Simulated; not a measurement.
# NLi3Se3In2, PBE: a self-consistent calculation at fixed positions

Program: an electronic-structure code (development build), plane waves with its own PAW datasets. The cell is a stack of two films. It was generated, and needn't be a real material.

## Input

Lengths are in Å, energies in eV and positions fractional. Keys for the starting density, mixing and convergence are left out.

```yaml
crystal:
  lattice:
    - [3.874682, 0.041969, 0.016526]
    - [1.900992, -3.391798, 0.002107]
    - [0.06414, 0.027589, 14.912258]
  atoms:
    - { symbol: "N", position: [0.478682, 0.751394, 0.179328] }
    - { symbol: Li, position: [0.501173, 0.720337, 0.067941] }
    - { symbol: Li, position: [0.812455, 0.041491, 0.176117] }
    - { symbol: Li, position: [0.161685, 0.370985, 0.174799] }
    - { symbol: Se, position: [0.160249, 0.604303, 0.333262] }
    - { symbol: Se, position: [0.132645, 0.593702, 0.748681] }
    - { symbol: In, position: [0.804982, 0.286888, 0.654505] }
    - { symbol: In, position: [0.525495, 0.942475, 0.420787] }
    - { symbol: Se, position: [0.472816, 0.956847, 0.904095] }
kpoints:
  mp_grid: { grid: [5, 5, 2], shift: [0.0, 0.5, 0.0] }
magnetization:
  spin_polarized: false
scf:
  occupations: { method: fermi_dirac }
  lower_state_search: "off"
hamiltonian:
  pseudopotentials: { kind: paw }
  xc: pbe
basis:
  ecutwfc: 420
```

## Result

- Free energy: -28600.8177 eV per cell, -3177.8686 eV per atom (its zero depends on the PAW datasets)
- Energy extrapolated to zero smearing: -28600.7366 eV per cell
- Valence electrons: 88
- k-points at the start of the run: 26
- Spin: not polarised

Electrons near each atom are the smooth valence density's integral over a sphere (radii in Å: N 1.02, Li 1.40, Se 1.40, In 1.40). The spheres may overlap, only waves up to 11 Å⁻¹ are summed, and the values aren't ionic charges.

| Atom | Electrons |
|---|---|
| N 1 | 4.65 |
| Li 2 | 3.59 |
| Li 3 | 2.96 |
| Li 4 | 3.04 |
| Se 5 | 15.07 |
| Se 6 | 14.94 |
| In 7 | 11.42 |
| In 8 | 11.47 |
| Se 9 | 14.62 |

Long-wave Fourier components of the smooth valence density, as its integral over the cell times exp(-iG·r), in electrons:

| h k l | d, Å | Re | Im |
|---|---|---|---|
| 0 0 1 | 14.912 | -5.84 | 4.55 |
| 0 0 2 | 7.456 | -19.3 | 15.5 |
| 0 0 3 | 4.971 | 11.6 | -8.55 |
| 0 0 4 | 3.728 | -15.5 | 18.1 |
| 0 1 0 | 3.412 | -1.67 | 15.6 |
| 1 0 0 | 3.400 | -6.81 | -11.8 |
| 1 1 0 | 3.338 | -12.3 | 8.19 |
| 0 1 -1 | 3.329 | -0.32 | 4.37 |
| 0 1 1 | 3.324 | 16.6 | 2.51 |
| 1 0 1 | 3.322 | -14.5 | 2.46 |
| 1 0 -1 | 3.309 | -4.77 | -7.00 |
| 1 1 1 | 3.262 | -3.94 | -7.44 |
| 1 1 -1 | 3.254 | -7.41 | -9.48 |
| 0 1 -2 | 3.107 | 36.6 | -14.2 |

This state isn't known to be the ground state.
